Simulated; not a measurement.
# PtRb2I6, PBE: a self-consistent calculation at fixed positions

Program: an electronic-structure code (development build), plane waves with its own PAW datasets. The cell is a known structure type with other elements put in, then strained and with its atoms displaced. It was generated, and needn't be a real material.

## Input

Lengths are in Å, energies in eV and positions fractional. Keys for the starting density, mixing and convergence are left out.

```yaml
crystal:
  lattice:
    - [-0.187215, 5.46451, 5.473016]
    - [5.179898, -0.123621, 5.409422]
    - [5.044396, 5.265415, 0.01188]
  atoms:
    - { symbol: Pt, position: [0.007033, 0.035753, 0.986862] }
    - { symbol: Rb, position: [0.280672, 0.237632, 0.282558] }
    - { symbol: Rb, position: [0.731184, 0.784793, 0.746812] }
    - { symbol: I, position: [0.768078, 0.2053, 0.249084] }
    - { symbol: I, position: [0.232627, 0.762987, 0.255336] }
    - { symbol: I, position: [0.23042, 0.78774, 0.742695] }
    - { symbol: I, position: [0.744105, 0.256562, 0.781249] }
    - { symbol: I, position: [0.23316, 0.215072, 0.801518] }
    - { symbol: I, position: [0.765921, 0.760234, 0.213405] }
kpoints:
  mp_grid: { grid: [3, 3, 3], shift: [0.5, 0.0, 0.5] }
magnetization:
  spin_polarized: false
scf:
  occupations: { method: fermi_dirac }
  lower_state_search: "off"
hamiltonian:
  pseudopotentials: { kind: paw }
  xc: pbe
basis:
  ecutwfc: 420
```

## Result

- Free energy: -64137.8449 eV per cell, -7126.4272 eV per atom (its zero depends on the PAW datasets)
- Energy extrapolated to zero smearing: -64137.8300 eV per cell
- Valence electrons: 138
- k-points at the start of the run: 14
- Spin: not polarised

Electrons near each atom are the smooth valence density's integral over a sphere (radii in Å: Pt 1.40, Rb 1.40, I 1.40). The spheres may overlap, only waves up to 11 Å⁻¹ are summed, and the values aren't ionic charges.

| Atom | Electrons |
|---|---|
| Pt 1 | 17.75 |
| Rb 2 | 7.47 |
| Rb 3 | 7.46 |
| I 4 | 15.43 |
| I 5 | 15.12 |
| I 6 | 15.20 |
| I 7 | 15.17 |
| I 8 | 15.50 |
| I 9 | 15.13 |

Long-wave Fourier components of the smooth valence density, as the integral over the cell of the density times exp(-iG·r), in electrons:

| h k l | d, Å | Re | Im |
|---|---|---|---|
| 1 0 0 | 6.355 | 21.2 | -0.48 |
| 0 1 0 | 6.257 | 29.9 | -3.12 |
| 1 1 1 | 6.059 | 22.5 | -3.30 |
| 0 0 1 | 6.044 | 23.8 | 0.71 |
| 1 1 0 | 5.435 | 30.1 | -3.73 |
| 1 0 1 | 5.419 | 30.0 | 3.09 |
| 0 1 1 | 5.199 | 29.6 | -5.29 |
| 1 -1 0 | 3.870 | 0.50 | -2.00 |
| 2 1 1 | 3.863 | -1.50 | -4.24 |
| 0 1 -1 | 3.812 | -0.20 | -7.83 |
| 1 0 -1 | 3.774 | 0.44 | 2.77 |
| 1 2 1 | 3.740 | -0.62 | -16.1 |
| 1 1 2 | 3.643 | -1.63 | -1.30 |
| 2 0 1 | 3.328 | 16.3 | -0.61 |

This state isn't known to be the ground state.
